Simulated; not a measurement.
# CsO2Cr3, PBE +U: a self-consistent calculation at fixed positions

Program: an electronic-structure code (development build), plane waves with its own PAW datasets. The cell is a known structure type with other elements put in, at an estimated volume. It was generated, and needn't be a real material.

## Input

Lengths are in Å, energies in eV and positions fractional. Keys for the starting density, mixing and convergence are left out.

```yaml
crystal:
  lattice:
    - [2.606898, 4.51527768, 0.0]
    - [-2.606898, 4.51527768, 0.0]
    - [0.0, 0.0, 5.40447274]
  atoms:
    - { symbol: Cs, position: [0.0, 0.0, 0.5] }
    - { symbol: O, position: [0.3333, 0.3334, 0.19] }
    - { symbol: O, position: [0.6667, 0.6666, 0.81] }
    - { symbol: Cr, position: [0.5, 0.0, 0.0], spin: 3.0 }
    - { symbol: Cr, position: [0.5, 0.5, 0.0], spin: -3.0 }
    - { symbol: Cr, position: [0.0, 0.5, 0.0], spin: -3.0 }
kpoints:
  mp_grid: { grid: [4, 4, 4], shift: [0.0, 0.0, 0.5] }
magnetization:
  spin_polarized: true
scf:
  occupations: { method: fermi_dirac }
hamiltonian:
  pseudopotentials: { kind: paw }
  xc: pbe
  hubbard:
    projectors: all-electron-ortho-atomic
    sites:
      - { species: Cr, l: d, u_eff: 4.58 }
      - { species: O, l: p, u_eff: 0.0 }
    v: [{ species: [Cr, O], l: [d, p], v: 0.51, r_cut: 2.186 }]
basis:
  ecutwfc: 420
```

## Result

- Free energy: -16930.7644 eV per cell, -2821.7941 eV per atom (its zero depends on the PAW datasets)
- Energy extrapolated to zero smearing: -16930.7493 eV per cell
- Valence electrons: 63
- k-points at the start of the run: 20
- Spin: collinear
- Total spin moment of the cell: about -4.6 μB

Electrons near each atom are the smooth valence density's integral over a sphere (radii in Å: Cs 1.40, O 0.95, Cr 1.40). The spheres may overlap, only waves up to 11 Å⁻¹ are summed, and the values aren't ionic charges. The spin moments are the program's own, from other spheres that don't overlap.

| Atom | Electrons | Spin moment, μB |
|---|---|---|
| Cs 1 | 6.70 | -0.03 |
| O 2 | 5.90 | 0.01 |
| O 3 | 5.90 | 0.01 |
| Cr 4 | 14.11 | 2.76 |
| Cr 5 | 14.11 | -2.83 |
| Cr 6 | 14.11 | -2.83 |

Long-wave Fourier components of the smooth valence density, as its integral over the cell times exp(-iG·r), in electrons:

| h k l | d, Å | Re | Im |
|---|---|---|---|
| 0 0 1 | 5.404 | 34.3 | 0.00 |
| 0 1 0 | 4.515 | -11.5 | 0.00 |
| 1 0 0 | 4.515 | -11.5 | 0.00 |
| 1 1 0 | 4.515 | -11.5 | 0.00 |
| 0 1 1 | 3.465 | -23.7 | 0.00 |
| 0 1 -1 | 3.465 | -7.90 | 0.00 |
| 1 0 1 | 3.465 | -23.7 | 0.00 |
| 1 0 -1 | 3.465 | -7.92 | 0.00 |
| 1 1 1 | 3.465 | -7.92 | 0.00 |
| 1 1 -1 | 3.465 | -23.7 | 0.00 |
| 0 0 2 | 2.702 | 22.6 | 0.00 |
| 1 2 0 | 2.607 | 1.85 | 0.00 |
| 1 -1 0 | 2.607 | 1.85 | 0.00 |
| 2 1 0 | 2.607 | 1.80 | 0.00 |

This state isn't known to be the ground state.
